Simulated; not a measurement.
# In4Eu2, PBE: a self-consistent calculation at fixed positions

Program: an electronic-structure code (development build), plane waves with its own PAW datasets. The cell matches entry 1524594 of the Crystallography Open Database, at 1.012 times its volume per atom.

## Input

Lengths are in Å, energies in eV and positions fractional. Keys for the starting density, mixing and convergence are left out.

```yaml
crystal:
  lattice:
    - [4.99499643, 0.0, 0.0]
    - [-2.49749822, 4.32579743, 0.0]
    - [0.0, 0.0, 7.90062853]
  atoms:
    - { symbol: In, position: [0.3333, 0.6667, 0.454], spin: 0.6 }
    - { symbol: In, position: [0.6666, 0.3333, 0.954], spin: 0.6 }
    - { symbol: In, position: [0.3333, 0.6667, 0.046], spin: 0.6 }
    - { symbol: In, position: [0.6667, 0.3334, 0.546], spin: 0.6 }
    - { symbol: Eu, position: [0.0, 0.0, 0.25], spin: -2.0 }
    - { symbol: Eu, position: [0.0, 0.0, 0.75], spin: -2.0 }
kpoints:
  mp_grid: { grid: [4, 4, 3], shift: [0.0, 0.0, 0.0] }
magnetization:
  spin_polarized: true
scf:
  occupations: { method: gaussian, width: 0.2534 }
  lower_state_search: "off"
hamiltonian:
  pseudopotentials: { kind: paw }
  xc: pbe
basis:
  ecutwfc: 420
```

## Result

- Free energy: -39927.3412 eV per cell, -6654.5569 eV per atom (its zero depends on the PAW datasets)
- Valence electrons: 86
- Spin: collinear
- Total spin moment of the cell: about -14.0 μB

Electrons near each atom are the smooth valence density's integral over a sphere (radii in Å: In 1.40, Eu 1.40). The spheres may overlap, only waves up to 11 Å⁻¹ are summed, and the values aren't ionic charges. The spin moments are the program's own, from other spheres that don't overlap.

| Atom | Electrons | Spin moment, μB |
|---|---|---|
| In 1 | 11.51 | 0.02 |
| In 2 | 11.51 | 0.02 |
| In 3 | 11.51 | 0.02 |
| In 4 | 11.51 | 0.02 |
| Eu 5 | 14.80 | -6.81 |
| Eu 6 | 14.80 | -6.81 |

Long-wave Fourier components of the smooth valence density, as its integral over the cell times exp(-iG·r), in electrons:

| h k l | d, Å | Re | Im |
|---|---|---|---|
| 0 1 0 | 4.326 | 5.42 | 0.00 |
| 1 0 0 | 4.326 | 5.42 | 0.00 |
| 1 -1 0 | 4.326 | 5.41 | -0.01 |
| 0 0 2 | 3.950 | 7.36 | 0.00 |
| 0 1 1 | 3.794 | 8.98 | 0.00 |
| 0 1 -1 | 3.794 | -8.97 | 0.00 |
| 1 0 1 | 3.794 | -8.98 | 0.00 |
| 1 0 -1 | 3.794 | 8.97 | 0.00 |
| 1 -1 1 | 3.794 | 8.97 | 0.00 |
| 1 -1 -1 | 3.794 | -8.97 | 0.00 |
| 0 1 2 | 2.917 | -31.2 | 0.00 |
| 0 1 -2 | 2.917 | -31.2 | 0.00 |
| 1 0 2 | 2.917 | -31.2 | 0.00 |
| 1 0 -2 | 2.917 | -31.2 | 0.00 |

This state isn't known to be the ground state.
